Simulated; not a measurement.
# Mo6S12, PBE: a self-consistent calculation at fixed positions

Program: an electronic-structure code (development build), plane waves with its own PAW datasets. The cell is a slab in vacuum. It was generated, and needn't be a real material.

## Input

Lengths are in Å, energies in eV and positions fractional. Keys for the starting density, mixing and convergence are left out.

```yaml
crystal:
  lattice:
    - [12.810155, 0.0, 0.0]
    - [0.447483, -3.202742, 0.0]
    - [0.0, 0.0, 26.15542758]
  atoms:
    - { symbol: Mo, position: [0.249634, 0.39109, 0.35269834] }
    - { symbol: Mo, position: [0.302751, 0.773922, 0.45998836] }
    - { symbol: Mo, position: [0.370881, 0.291059, 0.5664074] }
    - { symbol: Mo, position: [0.818162, 0.035089, 0.44494393] }
    - { symbol: Mo, position: [0.86445, 0.518675, 0.55283578] }
    - { symbol: Mo, position: [0.917725, 0.993558, 0.64730166] }
    - { symbol: S, position: [0.670736, 0.582021, 0.41803843] }
    - { symbol: S, position: [0.719371, 0.060572, 0.52460953] }
    - { symbol: S, position: [0.780475, 0.545321, 0.62777024] }
    - { symbol: S, position: [0.158622, 0.873975, 0.40383214] }
    - { symbol: S, position: [0.22013, 0.332595, 0.5089754] }
    - { symbol: S, position: [0.269388, 0.795721, 0.61303494] }
    - { symbol: S, position: [0.906702, 0.489457, 0.39482247] }
    - { symbol: S, position: [0.95678, 0.026444, 0.49606702] }
    - { symbol: S, position: [0.01932, 0.400395, 0.60461425] }
    - { symbol: S, position: [0.392665, 0.791219, 0.37941965] }
    - { symbol: S, position: [0.462041, 0.232796, 0.48016873] }
    - { symbol: S, position: [0.517936, 0.669991, 0.58912576] }
kpoints:
  mp_grid: { grid: [2, 6, 1], shift: [0.5, 0.5, 0.0] }
magnetization:
  spin_polarized: false
scf:
  occupations: { method: fermi_dirac }
hamiltonian:
  pseudopotentials: { kind: paw }
  xc: pbe
basis:
  ecutwfc: 420
efield:
  axis: 3
  dipole_correction: true
  amplitude: -0.19
```

## Result

- Free energy: -40565.3915 eV per cell, -2253.6329 eV per atom (its zero depends on the PAW datasets)
- Energy extrapolated to zero smearing: -40565.2140 eV per cell
- Valence electrons: 156
- k-points at the start of the run: 6
- Spin: not polarised

Electrons near each atom are the smooth valence density's integral over a sphere (radii in Å: Mo 1.40, S 1.32). The spheres may overlap, only waves up to 11 Å⁻¹ are summed, and the values aren't ionic charges.

| Atom | Electrons |
|---|---|
| Mo 1 | 12.57 |
| Mo 2 | 12.87 |
| Mo 3 | 12.64 |
| Mo 4 | 12.86 |
| Mo 5 | 12.88 |
| Mo 6 | 12.75 |
| S 7 | 5.12 |
| S 8 | 5.29 |
| S 9 | 5.56 |
| S 10 | 5.53 |
| S 11 | 5.57 |
| S 12 | 5.32 |
| S 13 | 5.34 |
| S 14 | 5.54 |
| S 15 | 5.53 |
| S 16 | 5.33 |
| S 17 | 5.18 |
| S 18 | 5.16 |

Long-wave Fourier components of the smooth valence density, as its integral over the cell times exp(-iG·r), in electrons:

| h k l | d, Å | Re | Im |
|---|---|---|---|
| 0 0 1 | 26.155 | -130 | 3.33 |
| 0 0 2 | 13.078 | 68.3 | -4.50 |
| 1 0 0 | 12.687 | 13.4 | -6.94 |
| 1 0 1 | 11.415 | -24.2 | 12.6 |
| 1 0 -1 | 11.415 | 7.35 | -4.30 |
| 1 0 2 | 9.106 | 15.5 | -6.95 |
| 1 0 -2 | 9.106 | -20.0 | 10.8 |
| 0 0 3 | 8.719 | -7.05 | 2.89 |
| 1 0 3 | 7.185 | 5.21 | -5.45 |
| 1 0 -3 | 7.185 | 14.5 | -7.04 |
| 0 0 4 | 6.539 | -24.8 | 0.40 |
| 2 0 0 | 6.343 | -27.3 | 53.1 |
| 2 0 1 | 6.165 | 12.6 | -28.3 |
| 2 0 -1 | 6.165 | 33.6 | -61.2 |

This state isn't known to be the ground state.
